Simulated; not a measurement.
# Cs2Si14, r2SCAN: a self-consistent calculation at fixed positions

Program: an electronic-structure code (development build), plane waves with its own PAW datasets. The cell is a known structure type with other elements put in, at an estimated volume. It was generated, and needn't be a real material.

## Input

Lengths are in Å, energies in eV and positions fractional. Keys for the starting density, mixing and convergence are left out.

```yaml
crystal:
  lattice:
    - [6.46469, 0.0, 0.0]
    - [-3.232345, 5.598586, 0.0]
    - [-3.232345, 1.866192, 9.32396]
  atoms:
    - { symbol: Cs, position: [0.1947, 0.8053, 0.5841] }
    - { symbol: Cs, position: [0.8053, 0.1947, 0.4159] }
    - { symbol: Si, position: [0.1826, 0.8174, 0.9441] }
    - { symbol: Si, position: [0.1826, 0.4211, 0.9441] }
    - { symbol: Si, position: [0.5789, 0.8174, 0.9441] }
    - { symbol: Si, position: [0.8174, 0.1826, 0.0559] }
    - { symbol: Si, position: [0.4211, 0.1826, 0.0559] }
    - { symbol: Si, position: [0.8174, 0.5789, 0.0559] }
    - { symbol: Si, position: [0.456, 0.544, 0.368] }
    - { symbol: Si, position: [0.544, 0.456, 0.632] }
    - { symbol: Si, position: [0.2169, 0.7831, 0.2318] }
    - { symbol: Si, position: [0.2169, 0.202, 0.2318] }
    - { symbol: Si, position: [0.798, 0.7831, 0.2318] }
    - { symbol: Si, position: [0.7831, 0.2169, 0.7682] }
    - { symbol: Si, position: [0.202, 0.2169, 0.7682] }
    - { symbol: Si, position: [0.7831, 0.798, 0.7682] }
kpoints:
  mp_grid: { grid: [4, 4, 2], shift: [0.5, 0.5, 0.5] }
magnetization:
  spin_polarized: false
scf:
  occupations: { method: fermi_dirac, width: 0.0277 }
  lower_state_search: "off"
hamiltonian:
  pseudopotentials: { kind: paw }
  xc: r2scan
basis:
  ecutwfc: 500
```

## Result

- Free energy: -20310.2467 eV per cell, -1269.3904 eV per atom (its zero depends on the PAW datasets)
- Energy extrapolated to zero smearing: -20310.2364 eV per cell
- Valence electrons: 74
- k-points at the start of the run: 10
- Spin: not polarised

Electrons near each atom are the smooth valence density's integral over a sphere (radii in Å: Cs 1.40, Si 1.40). The spheres may overlap, only waves up to 11 Å⁻¹ are summed, and the values aren't ionic charges.

| Atom | Electrons |
|---|---|
| Cs 1 | 6.72 |
| Cs 2 | 6.72 |
| Si 3 | 3.43 |
| Si 4 | 3.43 |
| Si 5 | 3.43 |
| Si 6 | 3.43 |
| Si 7 | 3.43 |
| Si 8 | 3.43 |
| Si 9 | 3.27 |
| Si 10 | 3.27 |
| Si 11 | 3.21 |
| Si 12 | 3.21 |
| Si 13 | 3.21 |
| Si 14 | 3.21 |
| Si 15 | 3.21 |
| Si 16 | 3.21 |

Long-wave Fourier components of the smooth valence density, as its integral over the cell times exp(-iG·r), in electrons:

| h k l | d, Å | Re | Im |
|---|---|---|---|
| 0 0 1 | 9.324 | 3.90 | 0.00 |
| 0 1 0 | 5.490 | 2.51 | 0.00 |
| 1 0 0 | 5.490 | 2.51 | 0.00 |
| 1 -1 -1 | 5.490 | 2.52 | 0.00 |
| 0 1 1 | 5.198 | -1.85 | 0.00 |
| 1 0 -1 | 5.198 | -1.85 | 0.00 |
| 1 -1 0 | 5.198 | -1.87 | 0.00 |
| 0 0 2 | 4.662 | 1.85 | 0.00 |
| 0 1 -1 | 4.370 | 1.55 | 0.00 |
| 1 0 1 | 4.370 | 1.55 | 0.00 |
| 1 -1 -2 | 4.370 | 1.59 | 0.00 |
| 0 1 2 | 3.957 | 2.93 | 0.00 |
| 1 0 -2 | 3.957 | 2.93 | 0.00 |
| 1 -1 1 | 3.957 | 2.91 | 0.00 |

This state isn't known to be the ground state.
